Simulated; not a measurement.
# B5Os3Hf2, a composed functional: a self-consistent calculation at fixed positions

Program: an electronic-structure code (development build), plane waves with its own PAW datasets. The cell is a known structure type with other elements put in, at an estimated volume. It was generated, and needn't be a real material.

## Input

Lengths are in Å, energies in eV and positions fractional. Keys for the starting density, mixing and convergence are left out.

```yaml
crystal:
  lattice:
    - [0.0, 3.969857, 0.0]
    - [0.556512, -1.984928, 5.068974]
    - [6.491516, -1.984928, 0.0]
  atoms:
    - { symbol: B, position: [0.39, 0.99, 0.29] }
    - { symbol: B, position: [0.11, 0.01, 0.71] }
    - { symbol: B, position: [0.487, 0.0, 0.894] }
    - { symbol: B, position: [0.593, 0.0, 0.106] }
    - { symbol: B, position: [0.69, 0.5, 0.5] }
    - { symbol: Os, position: [0.8694, 0.8659, 0.4025] }
    - { symbol: Os, position: [0.601, 0.1341, 0.5975] }
    - { symbol: Os, position: [0.0, 0.0, 0.0] }
    - { symbol: Hf, position: [0.0541, 0.4424, 0.2398] }
    - { symbol: Hf, position: [0.3719, 0.5576, 0.7602] }
kpoints:
  mp_grid: { grid: [5, 4, 3], shift: [0.5, 0.5, 0.0] }
magnetization:
  spin_polarized: false
scf:
  occupations: { method: fermi_dirac }
  lower_state_search: "off"
hamiltonian:
  pseudopotentials: { kind: paw }
  xc: { exchange: r2scan, correlation: pbe }
basis:
  ecutwfc: 500
```

## Result

- Free energy: -66431.8009 eV per cell, -6643.1801 eV per atom (its zero depends on the PAW datasets)
- Energy extrapolated to zero smearing: -66431.7379 eV per cell
- Valence electrons: 115
- k-points at the start of the run: 30
- Spin: not polarised

Electrons near each atom are the smooth valence density's integral over a sphere (radii in Å: B 1.15, Os 1.40, Hf 1.40). The spheres may overlap, only waves up to 11 Å⁻¹ are summed, and the values aren't ionic charges.

| Atom | Electrons |
|---|---|
| B 1 | 3.41 |
| B 2 | 3.41 |
| B 3 | 4.15 |
| B 4 | 4.15 |
| B 5 | 3.54 |
| Os 6 | 15.48 |
| Os 7 | 15.48 |
| Os 8 | 15.60 |
| Hf 9 | 23.71 |
| Hf 10 | 23.71 |

Long-wave Fourier components of the smooth valence density, as its integral over the cell times exp(-iG·r), in electrons:

| h k l | d, Å | Re | Im |
|---|---|---|---|
| 0 0 1 | 6.453 | -5.74 | 0.00 |
| 0 1 0 | 5.069 | -4.17 | 0.00 |
| 0 1 1 | 4.216 | -3.33 | 0.00 |
| 0 1 -1 | 3.790 | 4.80 | 0.00 |
| 1 0 0 | 3.592 | 10.3 | -5.75 |
| 1 -1 -1 | 3.592 | 10.3 | -5.75 |
| 1 0 -1 | 3.517 | 1.16 | 24.5 |
| 1 -1 0 | 3.517 | 1.15 | 24.5 |
| 0 0 2 | 3.226 | -19.7 | 0.00 |
| 0 1 2 | 2.867 | 26.9 | 0.00 |
| 1 -1 -2 | 2.861 | 16.1 | -43.8 |
| 1 0 1 | 2.861 | 16.1 | -43.8 |
| 1 -1 1 | 2.750 | 2.44 | 16.4 |
| 1 0 -2 | 2.750 | 2.44 | 16.4 |

This state isn't known to be the ground state.
